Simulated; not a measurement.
# Ru2O4, r2SCAN +U: a self-consistent calculation at fixed positions

Program: an electronic-structure code (development build), plane waves with its own PAW datasets. The cell is a known structure type with other elements put in, at an estimated volume. It was generated, and needn't be a real material.

## Input

Lengths are in Å, energies in eV and positions fractional. Keys for the starting density, mixing and convergence are left out.

```yaml
crystal:
  lattice:
    - [4.70812478, 0.0, 0.0]
    - [0.0, 4.70812478, 0.0]
    - [0.0, 0.0, 3.09489372]
  symmetry: { detect: false, time_reversal: true }
  atoms:
    - { symbol: Ru, position: [0.0, 0.0, 0.0], spin: 4.0 }
    - { symbol: Ru, position: [0.5, 0.5, 0.5], spin: 4.0 }
    - { symbol: O, position: [0.304, 0.304, 0.0] }
    - { symbol: O, position: [0.696, 0.696, 0.0] }
    - { symbol: O, position: [0.804, 0.196, 0.5] }
    - { symbol: O, position: [0.196, 0.804, 0.5] }
kpoints:
  mp_grid: { grid: [4, 4, 6], shift: [0.0, 0.0, 0.5] }
magnetization:
  spin_polarized: true
scf:
  occupations: { method: fermi_dirac }
hamiltonian:
  pseudopotentials: { kind: paw }
  xc: r2scan
  hubbard:
    projectors: all-electron-ortho-atomic
    sites: [{ species: Ru, l: d, u_eff: 2.4 }]
basis:
  ecutwfc: 500
```

## Result

- Free energy: -14048.4248 eV per cell, -2341.4041 eV per atom (its zero depends on the PAW datasets)
- Energy extrapolated to zero smearing: -14048.4237 eV per cell
- Valence electrons: 56
- k-points at the start of the run: 48
- Spin: collinear
- Total spin moment of the cell: about 0.0 μB

Electrons near each atom are the smooth valence density's integral over a sphere (radii in Å: Ru 1.40, O 0.95). The spheres may overlap, only waves up to 11 Å⁻¹ are summed, and the values aren't ionic charges. The spin moments are the program's own, from other spheres that don't overlap.

| Atom | Electrons | Spin moment, μB |
|---|---|---|
| Ru 1 | 15.32 | 1.19 |
| Ru 2 | 15.32 | -1.18 |
| O 3 | 5.72 | -0.03 |
| O 4 | 5.72 | -0.03 |
| O 5 | 5.72 | 0.03 |
| O 6 | 5.72 | 0.03 |

Long-wave Fourier components of the smooth valence density, as its integral over the cell times exp(-iG·r), in electrons:

| h k l | d, Å | Re | Im |
|---|---|---|---|
| 1 1 0 | 3.329 | 22.5 | 0.00 |
| 1 -1 0 | 3.329 | 22.5 | 0.00 |
| 0 1 1 | 2.586 | 11.0 | 0.00 |
| 0 1 -1 | 2.586 | 11.0 | 0.00 |
| 1 0 1 | 2.586 | 11.0 | 0.00 |
| 1 0 -1 | 2.586 | 11.0 | 0.00 |
| 0 2 0 | 2.354 | 3.37 | 0.00 |
| 2 0 0 | 2.354 | 3.37 | 0.00 |
| 1 1 1 | 2.267 | -12.4 | 0.00 |
| 1 1 -1 | 2.267 | -12.4 | 0.00 |
| 1 -1 1 | 2.267 | 12.4 | 0.00 |
| 1 -1 -1 | 2.267 | 12.4 | 0.00 |
| 1 2 0 | 2.106 | 7.82 | 0.00 |
| 1 -2 0 | 2.106 | -7.82 | 0.00 |

This state isn't known to be the ground state.
